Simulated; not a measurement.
# Sc2Os4, a composed functional: a self-consistent calculation at fixed positions

Program: an electronic-structure code (development build), plane waves with its own PAW datasets. The cell is a known structure type with other elements put in, then strained and with its atoms displaced. It was generated, and needn't be a real material.

## Input

Lengths are in Å, energies in eV and positions fractional. Keys for the starting density, mixing and convergence are left out.

```yaml
crystal:
  lattice:
    - [-0.047382, 3.686554, 3.696709]
    - [3.69391, -0.000227, 3.649553]
    - [3.701141, 3.646629, -0.007458]
  atoms:
    - { symbol: Sc, position: [0.976728, 0.040548, 0.992401] }
    - { symbol: Sc, position: [0.282943, 0.219787, 0.262515] }
    - { symbol: Os, position: [0.558558, 0.687672, 0.572038] }
    - { symbol: Os, position: [0.080245, 0.677718, 0.657113] }
    - { symbol: Os, position: [0.598343, 0.658634, 0.128153] }
    - { symbol: Os, position: [0.62925, 0.13996, 0.585786] }
kpoints:
  mp_grid: { grid: [4, 4, 4], shift: [0.5, 0.0, 0.5] }
magnetization:
  spin_polarized: false
scf:
  occupations: { method: fermi_dirac, width: 0.0441 }
  lower_state_search: "off"
hamiltonian:
  pseudopotentials: { kind: paw }
  xc: { exchange: r2scan, correlation: pbe }
basis:
  ecutwfc: 500
```

## Result

- Free energy: -49863.3692 eV per cell, -8310.5615 eV per atom (its zero depends on the PAW datasets)
- Energy extrapolated to zero smearing: -49863.3559 eV per cell
- Valence electrons: 86
- k-points at the start of the run: 32
- Spin: not polarised

Electrons near each atom are the smooth valence density's integral over a sphere (radii in Å: Sc 1.40, Os 1.40). The spheres may overlap, only waves up to 11 Å⁻¹ are summed, and the values aren't ionic charges.

| Atom | Electrons |
|---|---|
| Sc 1 | 9.57 |
| Sc 2 | 9.78 |
| Os 3 | 15.48 |
| Os 4 | 15.30 |
| Os 5 | 15.33 |
| Os 6 | 15.23 |

Long-wave Fourier components of the smooth valence density, as its integral over the cell times exp(-iG·r), in electrons:

| h k l | d, Å | Re | Im |
|---|---|---|---|
| 1 0 0 | 4.310 | -12.4 | 7.38 |
| 0 0 1 | 4.248 | -11.9 | 5.00 |
| 1 1 1 | 4.238 | -12.8 | -5.02 |
| 0 1 0 | 4.237 | 0.72 | 12.6 |
| 0 1 1 | 3.721 | -5.57 | -1.24 |
| 1 1 0 | 3.676 | 1.57 | -0.74 |
| 1 0 1 | 3.666 | 7.50 | 6.56 |
| 1 0 -1 | 2.635 | 11.8 | -6.82 |
| 1 -1 0 | 2.626 | 8.54 | 3.45 |
| 2 1 1 | 2.610 | 12.9 | -5.42 |
| 1 1 2 | 2.598 | 11.3 | -5.95 |
| 1 2 1 | 2.596 | 9.00 | -7.56 |
| 0 1 -1 | 2.582 | 8.92 | -2.23 |
| 1 -1 -1 | 2.256 | 11.3 | 15.8 |

This state isn't known to be the ground state.
